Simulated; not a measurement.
# SCs2Cl6, r2SCAN: a self-consistent calculation at fixed positions

Program: an electronic-structure code (development build), plane waves with its own PAW datasets. The cell is disordered. It was generated, and needn't be a real material.

## Input

Lengths are in Å, energies in eV and positions fractional. Keys for the starting density, mixing and convergence are left out.

```yaml
crystal:
  lattice:
    - [5.876445, 1.275326, -1.26226]
    - [-0.29471, 6.623748, 0.330809]
    - [-0.593766, 0.364629, 7.378076]
  atoms:
    - { symbol: S, position: [0.375861, 0.522951, 0.52038] }
    - { symbol: Cs, position: [0.845094, 0.921989, 0.445703] }
    - { symbol: Cs, position: [0.339819, 0.570774, 0.983298] }
    - { symbol: Cl, position: [0.706743, 0.892871, 0.877154] }
    - { symbol: Cl, position: [0.260611, 0.162791, 0.286858] }
    - { symbol: Cl, position: [0.167758, 0.117304, 0.834846] }
    - { symbol: Cl, position: [0.873838, 0.193027, 0.021755] }
    - { symbol: Cl, position: [0.812954, 0.458286, 0.724524] }
    - { symbol: Cl, position: [0.932505, 0.485506, 0.223174] }
kpoints:
  mp_grid: { grid: [3, 3, 3], shift: [0.5, 0.0, 0.5] }
magnetization:
  spin_polarized: false
scf:
  occupations: { method: fermi_dirac, width: 0.0151 }
  lower_state_search: "off"
hamiltonian:
  pseudopotentials: { kind: paw }
  xc: r2scan
basis:
  ecutwfc: 500
```

## Result

- Free energy: -18781.9736 eV per cell, -2086.8860 eV per atom (its zero depends on the PAW datasets)
- Energy extrapolated to zero smearing: -18781.9699 eV per cell
- Valence electrons: 66
- k-points at the start of the run: 14
- Spin: not polarised

Electrons near each atom are the smooth valence density's integral over a sphere (radii in Å: S 1.32, Cs 1.40, Cl 1.28). The spheres may overlap, only waves up to 11 Å⁻¹ are summed, and the values aren't ionic charges.

| Atom | Electrons |
|---|---|
| S 1 | 4.80 |
| Cs 2 | 6.68 |
| Cs 3 | 6.68 |
| Cl 4 | 6.04 |
| Cl 5 | 6.07 |
| Cl 6 | 6.09 |
| Cl 7 | 6.00 |
| Cl 8 | 6.03 |
| Cl 9 | 6.08 |

Long-wave Fourier components of the smooth valence density, as its integral over the cell times exp(-iG·r), in electrons:

| h k l | d, Å | Re | Im |
|---|---|---|---|
| 0 0 1 | 7.051 | 7.53 | 1.86 |
| 0 1 0 | 6.483 | -2.40 | -6.33 |
| 1 0 0 | 5.806 | 9.21 | 3.00 |
| 1 0 -1 | 5.306 | 6.21 | 3.15 |
| 0 1 1 | 5.179 | -2.46 | -3.03 |
| 1 1 0 | 4.803 | -2.18 | -3.57 |
| 0 1 -1 | 4.449 | 3.58 | -4.42 |
| 1 1 -1 | 4.232 | -1.23 | -9.73 |
| 1 -1 -1 | 3.991 | -3.12 | 4.81 |
| 1 -1 0 | 3.967 | 7.87 | 8.58 |
| 1 0 1 | 3.952 | -2.41 | -2.62 |
| 1 1 1 | 3.751 | 4.31 | -1.25 |
| 0 0 2 | 3.526 | 0.28 | 8.41 |
| 1 0 -2 | 3.501 | -7.32 | 0.85 |

This state isn't known to be the ground state.
